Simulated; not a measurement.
# O8As2P2, LDA: a self-consistent calculation at fixed positions

Program: an electronic-structure code (development build), plane waves with its own PAW datasets. The cell is a known structure type with other elements put in, at an estimated volume. It was generated, and needn't be a real material.

## Input

Lengths are in Å, energies in eV and positions fractional. Keys for the starting density, mixing and convergence are left out.

```yaml
crystal:
  lattice:
    - [4.758296, 0.0, 0.0]
    - [0.0, 5.689101, 0.0]
    - [-0.126349, 0.0, 5.078751]
  atoms:
    - { symbol: O, position: [0.23977, 0.11908, 0.59863] }
    - { symbol: O, position: [0.76023, 0.11908, 0.90137] }
    - { symbol: O, position: [0.76023, 0.88092, 0.40137] }
    - { symbol: O, position: [0.23977, 0.88092, 0.09863] }
    - { symbol: O, position: [0.28482, 0.39701, 0.06319] }
    - { symbol: O, position: [0.71518, 0.39701, 0.43681] }
    - { symbol: O, position: [0.71518, 0.60299, 0.93681] }
    - { symbol: O, position: [0.28482, 0.60299, 0.56319] }
    - { symbol: As, position: [0.5, 0.67397, 0.25] }
    - { symbol: As, position: [0.5, 0.32603, 0.75] }
    - { symbol: P, position: [0.0, 0.17845, 0.25] }
    - { symbol: P, position: [0.0, 0.82155, 0.75] }
kpoints:
  mp_grid: { grid: [4, 3, 4], shift: [0.5, 0.0, 0.0] }
magnetization:
  spin_polarized: false
scf:
  occupations: { method: fermi_dirac }
  lower_state_search: "off"
hamiltonian:
  pseudopotentials: { kind: paw }
  xc: lda
basis:
  ecutwfc: 420
```

## Result

- Free energy: -15430.5481 eV per cell, -1285.8790 eV per atom (its zero depends on the PAW datasets)
- Energy extrapolated to zero smearing: -15430.5209 eV per cell
- Valence electrons: 88
- k-points at the start of the run: 16
- Spin: not polarised

Electrons near each atom are the smooth valence density's integral over a sphere (radii in Å: O 0.95, As 1.40, P 1.39). The spheres may overlap, only waves up to 11 Å⁻¹ are summed, and the values aren't ionic charges.

| Atom | Electrons |
|---|---|
| O 1 | 5.59 |
| O 2 | 5.59 |
| O 3 | 5.59 |
| O 4 | 5.59 |
| O 5 | 5.59 |
| O 6 | 5.59 |
| O 7 | 5.59 |
| O 8 | 5.59 |
| As 9 | 14.88 |
| As 10 | 14.88 |
| P 11 | 4.17 |
| P 12 | 4.17 |

Long-wave Fourier components of the smooth valence density, as its integral over the cell times exp(-iG·r), in electrons:

| h k l | d, Å | Re | Im |
|---|---|---|---|
| 0 1 0 | 5.689 | -10.2 | 0.00 |
| 1 0 0 | 4.757 | -21.7 | 0.00 |
| 0 1 1 | 3.789 | 18.8 | 0.00 |
| 0 1 -1 | 3.789 | -18.8 | 0.00 |
| 1 1 0 | 3.649 | 16.1 | 0.00 |
| 1 -1 0 | 3.649 | 16.1 | 0.00 |
| 1 1 -1 | 2.991 | 18.8 | 0.00 |
| 1 -1 -1 | 2.991 | -18.8 | 0.00 |
| 1 1 1 | 2.937 | -18.0 | 0.00 |
| 1 -1 1 | 2.937 | 18.0 | 0.00 |
| 0 2 0 | 2.845 | -6.69 | 0.00 |
| 0 0 2 | 2.539 | -3.49 | 0.00 |
| 0 2 1 | 2.482 | -1.07 | 0.00 |
| 0 2 -1 | 2.482 | 1.07 | 0.00 |

This state isn't known to be the ground state.
